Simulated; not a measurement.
# ScSe, HSE06: a self-consistent calculation at fixed positions

Program: an electronic-structure code (development build), plane waves with its own PAW datasets. The cell is a known structure type with other elements put in, then strained and with its atoms displaced. It was generated, and needn't be a real material.

## Input

Lengths are in Å, energies in eV and positions fractional. Keys for the starting density, mixing and convergence are left out.

```yaml
crystal:
  lattice:
    - [0.016779, 2.866731, 2.623673]
    - [2.94013, -0.051034, 2.691485]
    - [2.92173, 2.916143, -0.032634]
  atoms:
    - { symbol: Sc, position: [0.974965, 0.997677, 0.957095] }
    - { symbol: Se, position: [0.496187, 0.467984, 0.524802] }
kpoints:
  mp_grid: { grid: [3, 3, 3], shift: [0, 0, 0] }
magnetization:
  spin_polarized: false
scf:
  occupations: { method: fermi_dirac }
hamiltonian:
  pseudopotentials: { kind: paw }
  xc: hse06
basis:
  ecutwfc: 420
```

## Result

The hybrid ran on the mesh above. Its free energy and density were then corrected to a 6×5×6 mesh, by adding the change that a PBE run showed between the two meshes.

- Free energy: -7609.5569 eV per cell, -3804.7784 eV per atom (its zero depends on the PAW datasets)
- Valence electrons: 27
- k-points at the start of the run: 14
- Spin: not polarised

Electrons near each atom are the smooth valence density's integral over a sphere (radii in Å: Sc 1.40, Se 1.40). The spheres may overlap, only waves up to 11 Å⁻¹ are summed, and the values aren't ionic charges.

| Atom | Electrons |
|---|---|
| Sc 1 | 9.43 |
| Se 2 | 15.18 |

Long-wave Fourier components of the smooth valence density, as the integral over the cell of the density times exp(-iG·r), in electrons:

| h k l | d, Å | Re | Im |
|---|---|---|---|
| 0 1 0 | 3.323 | -4.62 | -2.25 |
| 0 0 1 | 3.293 | -4.93 | 3.65 |
| 1 1 1 | 3.241 | -5.43 | 2.09 |
| 1 0 0 | 3.214 | -4.89 | 0.77 |
| 0 1 1 | 2.922 | 16.6 | 2.22 |
| 1 0 1 | 2.916 | 16.1 | 1.16 |
| 1 1 0 | 2.672 | 15.3 | 3.19 |
| 1 -1 0 | 2.064 | 12.1 | -0.81 |
| 1 1 2 | 2.064 | 11.3 | 2.10 |
| 0 1 -1 | 2.006 | 11.2 | 1.69 |
| 1 2 1 | 1.985 | 11.0 | 3.83 |
| 1 0 -1 | 1.960 | 11.4 | 0.92 |
| 2 1 1 | 1.936 | 10.7 | 2.88 |
| 1 -1 1 | 1.764 | -3.28 | 3.52 |

This state isn't known to be the ground state.
